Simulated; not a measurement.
# ThPb3, a composed functional +U: a self-consistent calculation at fixed positions

Program: an electronic-structure code (development build), plane waves with its own PAW datasets. The cell is a known structure type with other elements put in, at an estimated volume. It was generated, and needn't be a real material.

## Input

Lengths are in Å, energies in eV and positions fractional. Keys for the starting density, mixing and convergence are left out.

```yaml
crystal:
  lattice:
    - [4.857151, 0.0, 0.0]
    - [0.0, 4.857151, 0.0]
    - [0.0, 0.0, 4.857151]
  atoms:
    - { symbol: Th, position: [0.0, 0.0, 0.0] }
    - { symbol: Pb, position: [0.0, 0.5, 0.5] }
    - { symbol: Pb, position: [0.5, 0.0, 0.5] }
    - { symbol: Pb, position: [0.5, 0.5, 0.0] }
kpoints:
  mp_grid: { grid: [4, 4, 4], shift: [0.5, 0.5, 0.5] }
magnetization:
  spin_polarized: false
scf:
  occupations: { method: fermi_dirac, width: 0.0112 }
  lower_state_search: "off"
hamiltonian:
  pseudopotentials: { kind: paw }
  xc: { exchange: r2scan, correlation: pbesol }
  hubbard:
    projectors: all-electron-ortho-atomic
    sites: [{ species: Th, l: f, u_eff: 2.44 }]
basis:
  ecutwfc: 500
```

## Result

- Free energy: -49067.2988 eV per cell, -12266.8247 eV per atom (its zero depends on the PAW datasets)
- Energy extrapolated to zero smearing: -49067.2961 eV per cell
- Valence electrons: 54
- k-points at the start of the run: 4
- Spin: not polarised

Electrons near each atom are the smooth valence density's integral over a sphere (radii in Å: Th 1.40, Pb 1.40). The spheres may overlap, only waves up to 11 Å⁻¹ are summed, and the values aren't ionic charges.

| Atom | Electrons |
|---|---|
| Th 1 | 8.44 |
| Pb 2 | 12.12 |
| Pb 3 | 12.12 |
| Pb 4 | 12.12 |

Eigenvalues of the Hubbard occupation matrices (for one spin):

- Th 1 5f: 0.02 0.02 0.02 0.02 0.04 0.04 0.04

Long-wave Fourier components of the smooth valence density, as its integral over the cell times exp(-iG·r), in electrons:

| h k l | d, Å | Re | Im |
|---|---|---|---|
| 0 0 1 | 4.857 | -3.35 | 0.00 |
| 0 1 0 | 4.857 | -3.35 | 0.00 |
| 1 0 0 | 4.857 | -3.35 | 0.00 |
| 0 1 1 | 3.434 | -3.87 | 0.00 |
| 0 1 -1 | 3.434 | -3.87 | 0.00 |
| 1 0 1 | 3.434 | -3.87 | 0.00 |
| 1 0 -1 | 3.434 | -3.87 | 0.00 |
| 1 1 0 | 3.434 | -3.87 | 0.00 |
| 1 -1 0 | 3.434 | -3.87 | 0.00 |
| 1 1 1 | 2.804 | 24.1 | 0.00 |
| 1 1 -1 | 2.804 | 24.1 | 0.00 |
| 1 -1 1 | 2.804 | 24.1 | 0.00 |
| 1 -1 -1 | 2.804 | 24.1 | 0.00 |
| 0 0 2 | 2.429 | 19.5 | 0.00 |

This state isn't known to be the ground state.
